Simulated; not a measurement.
# Tm2S4Na2, PBE: a self-consistent calculation at fixed positions

Program: an electronic-structure code (development build), plane waves with its own PAW datasets. The cell is strained, with displaced atoms. It was generated, and needn't be a real material.

## Input

Lengths are in Å, energies in eV and positions fractional. Keys for the starting density, mixing and convergence are left out.

```yaml
crystal:
  lattice:
    - [5.986362, 3.390727, 0.050736]
    - [-2.065516, 3.512078, -0.024621]
    - [2.058854, 1.119005, 6.743465]
  atoms:
    - { symbol: Tm, position: [0.007511, 0.027174, 0.003901] }
    - { symbol: Tm, position: [0.507574, 0.5413, 0.009983] }
    - { symbol: S, position: [0.261788, 0.472535, 0.747711] }
    - { symbol: S, position: [0.730866, 0.98204, 0.76664] }
    - { symbol: S, position: [0.260743, 0.01983, 0.226238] }
    - { symbol: S, position: [0.743553, 0.49191, 0.235851] }
    - { symbol: Na, position: [0.007637, 0.507103, 0.503973] }
    - { symbol: Na, position: [0.513034, 0.007534, 0.507171] }
kpoints:
  mp_grid: { grid: [3, 5, 3], shift: [0.5, 0.5, 0.0] }
magnetization:
  spin_polarized: false
scf:
  occupations: { method: fermi_dirac }
  lower_state_search: "off"
hamiltonian:
  pseudopotentials: { kind: paw }
  xc: pbe
basis:
  ecutwfc: 420
```

## Result

- Free energy: -32416.3324 eV per cell, -4052.0416 eV per atom (its zero depends on the PAW datasets)
- Energy extrapolated to zero smearing: -32415.8983 eV per cell
- Valence electrons: 88
- k-points at the start of the run: 23
- Spin: not polarised

Electrons near each atom are the smooth valence density's integral over a sphere (radii in Å: Tm 1.40, S 1.32, Na 1.40). The spheres may overlap, only waves up to 11 Å⁻¹ are summed, and the values aren't ionic charges.

| Atom | Electrons |
|---|---|
| Tm 1 | 20.72 |
| Tm 2 | 20.80 |
| S 3 | 5.28 |
| S 4 | 5.32 |
| S 5 | 5.33 |
| S 6 | 5.34 |
| Na 7 | 8.23 |
| Na 8 | 8.29 |

Long-wave Fourier components of the smooth valence density, as its integral over the cell times exp(-iG·r), in electrons:

| h k l | d, Å | Re | Im |
|---|---|---|---|
| 0 0 1 | 6.726 | 26.8 | -1.16 |
| 1 0 0 | 6.482 | -1.57 | 0.27 |
| 1 0 1 | 5.722 | 0.01 | 0.21 |
| 0 1 0 | 4.074 | 0.35 | 0.61 |
| 1 0 -1 | 4.040 | -0.19 | -0.21 |
| 0 1 -1 | 3.503 | 1.14 | 0.63 |
| 1 0 2 | 3.503 | 0.04 | 1.81 |
| 1 -1 0 | 3.467 | 20.2 | 5.81 |
| 0 1 1 | 3.466 | 0.76 | 2.26 |
| 1 1 0 | 3.432 | 17.1 | -7.26 |
| 2 0 1 | 3.398 | 18.8 | -2.32 |
| 0 0 2 | 3.363 | 34.6 | -4.85 |
| 1 -1 1 | 3.351 | 34.3 | 3.53 |
| 1 1 1 | 3.287 | 32.7 | -13.2 |

This state isn't known to be the ground state.
